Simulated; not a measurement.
# LuTa3, a composed functional: a self-consistent calculation at fixed positions

Program: an electronic-structure code (development build), plane waves with its own PAW datasets. The cell is a known structure type with other elements put in, at an estimated volume. It was generated, and needn't be a real material.

## Input

Lengths are in Å, energies in eV and positions fractional. Keys for the starting density, mixing and convergence are left out.

```yaml
crystal:
  lattice:
    - [4.177865, 0.0, 0.0]
    - [0.0, 4.177865, 0.0]
    - [0.0, 0.0, 4.177865]
  atoms:
    - { symbol: Lu, position: [0.0, 0.0, 0.0] }
    - { symbol: Ta, position: [0.0, 0.5, 0.5] }
    - { symbol: Ta, position: [0.5, 0.0, 0.5] }
    - { symbol: Ta, position: [0.5, 0.5, 0.0] }
kpoints:
  mp_grid: { grid: [4, 4, 4], shift: [0.5, 0.5, 0.5] }
magnetization:
  spin_polarized: false
scf:
  occupations: { method: fermi_dirac }
  lower_state_search: "off"
hamiltonian:
  pseudopotentials: { kind: paw }
  xc:
    exchange: { pbe: { weight: 1.0, kappa: 0.682, mu: 0.1658 } }
    correlation: lyp
basis:
  ecutwfc: 420
```

## Result

- Free energy: -44162.4787 eV per cell, -11040.6197 eV per atom (its zero depends on the PAW datasets)
- Energy extrapolated to zero smearing: -44162.3956 eV per cell
- Valence electrons: 64
- k-points at the start of the run: 4
- Spin: not polarised

Electrons near each atom are the smooth valence density's integral over a sphere (radii in Å: Lu 1.40, Ta 1.40). The spheres may overlap, only waves up to 11 Å⁻¹ are summed, and the values aren't ionic charges.

| Atom | Electrons |
|---|---|
| Lu 1 | 23.44 |
| Ta 2 | 11.41 |
| Ta 3 | 11.41 |
| Ta 4 | 11.41 |

Long-wave Fourier components of the smooth valence density, as its integral over the cell times exp(-iG·r), in electrons:

| h k l | d, Å | Re | Im |
|---|---|---|---|
| 0 0 1 | 4.178 | 11.2 | 0.00 |
| 0 1 0 | 4.178 | 11.2 | 0.00 |
| 1 0 0 | 4.178 | 11.2 | 0.00 |
| 0 1 1 | 2.954 | 10.6 | 0.00 |
| 0 1 -1 | 2.954 | 10.6 | 0.00 |
| 1 0 1 | 2.954 | 10.6 | 0.00 |
| 1 0 -1 | 2.954 | 10.6 | 0.00 |
| 1 1 0 | 2.954 | 10.6 | 0.00 |
| 1 -1 0 | 2.954 | 10.6 | 0.00 |
| 1 1 1 | 2.412 | 29.4 | 0.00 |
| 1 1 -1 | 2.412 | 29.4 | 0.00 |
| 1 -1 1 | 2.412 | 29.4 | 0.00 |
| 1 -1 -1 | 2.412 | 29.4 | 0.00 |
| 0 0 2 | 2.089 | 24.3 | 0.00 |

This state isn't known to be the ground state.
